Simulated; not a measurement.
# Cr4O6, a composed functional: a self-consistent calculation at fixed positions

Program: an electronic-structure code (development build), plane waves with its own PAW datasets. The cell is strained, with displaced atoms. It was generated, and needn't be a real material.

## Input

Lengths are in Å, energies in eV and positions fractional. Keys for the starting density, mixing and convergence are left out.

```yaml
crystal:
  lattice:
    - [5.40834327, 0.01765362, -0.0348468]
    - [3.11655527, 4.51278333, -0.04359517]
    - [3.08078438, 1.62938463, 4.11679169]
  atoms:
    - { symbol: Cr, position: [0.0983818, 0.10067556, 0.10938984] }
    - { symbol: Cr, position: [0.39319579, 0.39879724, 0.40813959] }
    - { symbol: Cr, position: [0.89620281, 0.88868785, 0.90548684] }
    - { symbol: Cr, position: [0.59954247, 0.6040379, 0.60745985] }
    - { symbol: O, position: [0.68352185, 0.8211293, 0.24057344] }
    - { symbol: O, position: [0.25178722, 0.71368549, 0.7784787] }
    - { symbol: O, position: [0.79875536, 0.25313368, 0.67643775] }
    - { symbol: O, position: [0.31037481, 0.18946738, 0.74305225] }
    - { symbol: O, position: [0.74134923, 0.29803189, 0.20378655] }
    - { symbol: O, position: [0.1892884, 0.76390999, 0.30439597] }
kpoints:
  mp_grid: { grid: [4, 4, 4], shift: [0.5, 0.0, 0.0] }
magnetization:
  spin_polarized: false
scf:
  occupations: { method: fermi_dirac }
hamiltonian:
  pseudopotentials: { kind: paw }
  xc: { exchange: b88, correlation: lyp }
basis:
  ecutwfc: 420
```

## Result

- Free energy: -16935.5303 eV per cell, -1693.5530 eV per atom (its zero depends on the PAW datasets)
- Energy extrapolated to zero smearing: -16935.4127 eV per cell
- Valence electrons: 92
- k-points at the start of the run: 32
- Spin: not polarised

Electrons near each atom are the smooth valence density's integral over a sphere (radii in Å: Cr 1.40, O 0.95). The spheres may overlap, only waves up to 11 Å⁻¹ are summed, and the values aren't ionic charges.

| Atom | Electrons |
|---|---|
| Cr 1 | 18.11 |
| Cr 2 | 18.24 |
| Cr 3 | 18.07 |
| Cr 4 | 18.03 |
| O 5 | 6.39 |
| O 6 | 6.50 |
| O 7 | 6.22 |
| O 8 | 6.40 |
| O 9 | 6.39 |
| O 10 | 6.39 |

Long-wave Fourier components of the smooth valence density, as its integral over the cell times exp(-iG·r), in electrons:

| h k l | d, Å | Re | Im |
|---|---|---|---|
| 1 1 1 | 4.581 | -1.35 | -0.34 |
| 0 1 0 | 4.201 | 1.50 | 0.65 |
| 0 0 1 | 4.145 | -1.73 | -0.06 |
| 1 0 0 | 4.143 | -0.68 | -0.04 |
| 1 1 0 | 3.709 | 20.7 | 0.21 |
| 0 1 1 | 3.687 | 20.0 | -0.37 |
| 1 0 1 | 3.663 | 21.0 | 0.10 |
| 1 2 1 | 2.731 | -37.1 | -0.09 |
| 2 1 1 | 2.689 | -36.5 | -0.73 |
| 1 1 2 | 2.682 | -35.9 | 1.00 |
| 0 1 -1 | 2.530 | 25.9 | 2.83 |
| 1 -1 0 | 2.522 | 24.1 | -0.57 |
| 1 0 -1 | 2.513 | 24.1 | 2.63 |
| 2 2 1 | 2.341 | -0.15 | -1.16 |

This state isn't known to be the ground state.
